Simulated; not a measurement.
# Na16F15O, r2SCAN: a self-consistent calculation at fixed positions

Program: an electronic-structure code (development build), plane waves with its own PAW datasets. The cell is a crystal's, with a point defect. It was generated, and needn't be a real material.

## Input

Lengths are in Å, energies in eV and positions fractional. Keys for the starting density, mixing and convergence are left out.

```yaml
crystal:
  lattice:
    - [-4.64044233, 4.64044233, 4.64044233]
    - [4.64044233, -4.64044233, 4.64044233]
    - [4.64044233, 4.64044233, -4.64044233]
  atoms:
    - { symbol: Na, position: [0.995435217, 0.995435217, 0.0] }
    - { symbol: Na, position: [0.995435217, 0.25, 0.745435217] }
    - { symbol: Na, position: [0.0, 0.5, 0.5] }
    - { symbol: Na, position: [0.0, 0.75, 0.25] }
    - { symbol: Na, position: [0.25, 0.995435217, 0.745435217] }
    - { symbol: Na, position: [0.25, 0.25, 0.5] }
    - { symbol: Na, position: [0.25, 0.504564783, 0.254564783] }
    - { symbol: Na, position: [0.25, 0.75, 0.0] }
    - { symbol: Na, position: [0.5, 0.0, 0.5] }
    - { symbol: Na, position: [0.504564783, 0.25, 0.254564783] }
    - { symbol: Na, position: [0.504564783, 0.504564783, 0.0] }
    - { symbol: Na, position: [0.5, 0.75, 0.75] }
    - { symbol: Na, position: [0.75, 0.0, 0.25] }
    - { symbol: Na, position: [0.75, 0.25, 0.0] }
    - { symbol: Na, position: [0.75, 0.5, 0.75] }
    - { symbol: Na, position: [0.75, 0.75, 0.5] }
    - { symbol: F, position: [0.5, 0.5, 0.5] }
    - { symbol: F, position: [0.5, 0.75, 0.25] }
    - { symbol: F, position: [0.5, 0.0, 0.0] }
    - { symbol: F, position: [0.5, 0.25, 0.75] }
    - { symbol: F, position: [0.75, 0.5, 0.25] }
    - { symbol: F, position: [0.75, 0.75, 0.0] }
    - { symbol: F, position: [0.75, 0.0, 0.75] }
    - { symbol: F, position: [0.75, 0.25, 0.5] }
    - { symbol: F, position: [0.0, 0.5, 0.0] }
    - { symbol: F, position: [0.0, 0.75, 0.75] }
    - { symbol: F, position: [0.0, 0.0, 0.5] }
    - { symbol: F, position: [0.0, 0.25, 0.25] }
    - { symbol: F, position: [0.25, 0.5, 0.75] }
    - { symbol: F, position: [0.25, 0.75, 0.5] }
    - { symbol: F, position: [0.25, 0.0, 0.25] }
    - { symbol: O, position: [0.25, 0.25, 0.0], spin: 1.0 }
kpoints:
  mp_grid: { grid: [3, 3, 3], shift: [0.5, 0.5, 0.5] }
magnetization:
  spin_polarized: true
scf:
  occupations: { method: fermi_dirac, width: 0.0653 }
hamiltonian:
  pseudopotentials: { kind: paw }
  xc: r2scan
basis:
  ecutwfc: 500
```

## Result

- Free energy: -36576.6679 eV per cell, -1143.0209 eV per atom (its zero depends on the PAW datasets)
- Energy extrapolated to zero smearing: -36576.6679 eV per cell
- Valence electrons: 255
- k-points at the start of the run: 14 (the crystal's symmetry wasn't imposed)
- Spin: collinear

Electrons near each atom are the smooth valence density's integral over a sphere (radii in Å: Na 1.40, F 0.96, O 0.95). The spheres may overlap, only waves up to 11 Å⁻¹ are summed, and the values aren't ionic charges. The spin moments are the program's own, from other spheres that don't overlap.

| Atom | Electrons | Spin moment, μB |
|---|---|---|
| Na 1 | 8.43 | 0.01 |
| Na 2 | 8.46 | 0.00 |
| Na 3 | 8.43 | 0.00 |
| Na 4 | 8.43 | 0.00 |
| Na 5 | 8.46 | 0.00 |
| Na 6 | 8.43 | 0.00 |
| Na 7 | 8.46 | 0.00 |
| Na 8 | 8.43 | 0.00 |
| Na 9 | 8.43 | 0.00 |
| Na 10 | 8.46 | 0.00 |
| Na 11 | 8.43 | 0.01 |
| Na 12 | 8.43 | 0.00 |
| Na 13 | 8.43 | 0.00 |
| Na 14 | 8.43 | 0.00 |
| Na 15 | 8.43 | 0.00 |
| Na 16 | 8.43 | 0.00 |
| F 17 | 6.75 | 0.00 |
| F 18 | 6.75 | 0.00 |
| F 19 | 6.75 | 0.00 |
| F 20 | 6.75 | 0.00 |
| F 21 | 6.75 | 0.00 |
| F 22 | 6.75 | 0.00 |
| F 23 | 6.75 | 0.00 |
| F 24 | 6.75 | 0.00 |
| F 25 | 6.75 | 0.00 |
| F 26 | 6.75 | 0.00 |
| F 27 | 6.75 | 0.00 |
| F 28 | 6.75 | 0.00 |
| F 29 | 6.75 | 0.00 |
| F 30 | 6.75 | 0.00 |
| F 31 | 6.75 | 0.00 |
| O 32 | 5.43 | 0.87 |

Long-wave Fourier components of the smooth valence density, as its integral over the cell times exp(-iG·r), in electrons:

| h k l | d, Å | Re | Im |
|---|---|---|---|
| 0 0 1 | 6.563 | -1.99 | 0.00 |
| 0 1 0 | 6.563 | 0.00 | 1.95 |
| 0 1 -1 | 6.563 | 0.00 | 1.94 |
| 1 0 0 | 6.563 | 0.00 | 1.94 |
| 1 0 -1 | 6.563 | 0.00 | 1.94 |
| 1 -1 0 | 6.563 | -1.99 | 0.00 |
| 1 1 -1 | 4.640 | 0.92 | 0.00 |
| 1 -1 1 | 4.640 | -1.12 | 0.00 |
| 1 -1 -1 | 4.640 | -1.12 | 0.00 |
| 0 1 1 | 3.789 | 0.00 | 1.94 |
| 0 1 -2 | 3.789 | 0.00 | 1.94 |
| 0 2 -1 | 3.789 | 1.82 | 0.00 |
| 1 0 1 | 3.789 | 0.00 | 1.94 |
| 1 0 -2 | 3.789 | 0.00 | 1.94 |

This state isn't known to be the ground state.
